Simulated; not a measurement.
# Gd2Pb6, PBE: a self-consistent calculation at fixed positions

Program: an electronic-structure code (development build), plane waves with its own PAW datasets. The cell matches entry 1523856 of the Crystallography Open Database, at 1.042 times its volume per atom.

## Input

Lengths are in Å, energies in eV and positions fractional. Keys for the starting density, mixing and convergence are left out.

```yaml
crystal:
  lattice:
    - [4.89383331, 4.89383331, 0.0]
    - [0.0, 4.89383331, 4.89383331]
    - [4.89383331, 0.0, 4.89383331]
  atoms:
    - { symbol: Gd, position: [0.0, 0.0, 0.0] }
    - { symbol: Gd, position: [0.5, 0.5, 0.5] }
    - { symbol: Pb, position: [0.0, 0.5, 0.0] }
    - { symbol: Pb, position: [0.5, 0.0, 0.5] }
    - { symbol: Pb, position: [0.0, 0.0, 0.5] }
    - { symbol: Pb, position: [0.5, 0.5, 0.0] }
    - { symbol: Pb, position: [0.0, 0.5, 0.5] }
    - { symbol: Pb, position: [0.5, 0.0, 0.0] }
kpoints:
  mp_grid: { grid: [3, 3, 3], shift: [0.0, 0.0, 0.0] }
magnetization:
  spin_polarized: true
scf:
  occupations: { method: fermi_dirac, width: 0.0346 }
hamiltonian:
  pseudopotentials: { kind: paw }
  xc: pbe
basis:
  ecutwfc: 420
```

## Result

- Free energy: -90105.8950 eV per cell, -11263.2369 eV per atom (its zero depends on the PAW datasets)
- Energy extrapolated to zero smearing: -90105.8834 eV per cell
- Valence electrons: 120
- k-points at the start of the run: 4
- Spin: collinear
- Total spin moment of the cell: about 13.3 μB

Electrons near each atom are the smooth valence density's integral over a sphere (radii in Å: Gd 1.40, Pb 1.40). The spheres may overlap, only waves up to 11 Å⁻¹ are summed, and the values aren't ionic charges. The spin moments are the program's own, from other spheres that don't overlap.

| Atom | Electrons | Spin moment, μB |
|---|---|---|
| Gd 1 | 15.68 | 6.84 |
| Gd 2 | 15.68 | 6.84 |
| Pb 3 | 12.04 | -0.05 |
| Pb 4 | 12.04 | -0.05 |
| Pb 5 | 12.04 | -0.05 |
| Pb 6 | 12.04 | -0.05 |
| Pb 7 | 12.04 | -0.05 |
| Pb 8 | 12.04 | -0.05 |

Long-wave Fourier components of the smooth valence density, as its integral over the cell times exp(-iG·r), in electrons:

| h k l | d, Å | Re | Im |
|---|---|---|---|
| 0 1 1 | 4.894 | 6.70 | 0.00 |
| 1 0 1 | 4.894 | 6.70 | 0.00 |
| 1 1 0 | 4.894 | 6.70 | 0.00 |
| 1 2 1 | 3.461 | 5.97 | 0.00 |
| 2 1 1 | 3.461 | 5.97 | 0.00 |
| 0 1 -1 | 3.461 | 5.97 | 0.00 |
| 1 0 -1 | 3.461 | 5.97 | 0.00 |
| 1 1 2 | 3.461 | 5.97 | 0.00 |
| 1 -1 0 | 3.461 | 5.97 | 0.00 |
| 0 0 2 | 2.825 | 61.6 | 0.00 |
| 0 2 0 | 2.825 | 61.6 | 0.00 |
| 2 0 0 | 2.825 | 61.6 | 0.00 |
| 2 2 2 | 2.825 | 61.6 | 0.00 |
| 0 2 2 | 2.447 | 52.0 | 0.00 |

This state isn't known to be the ground state.
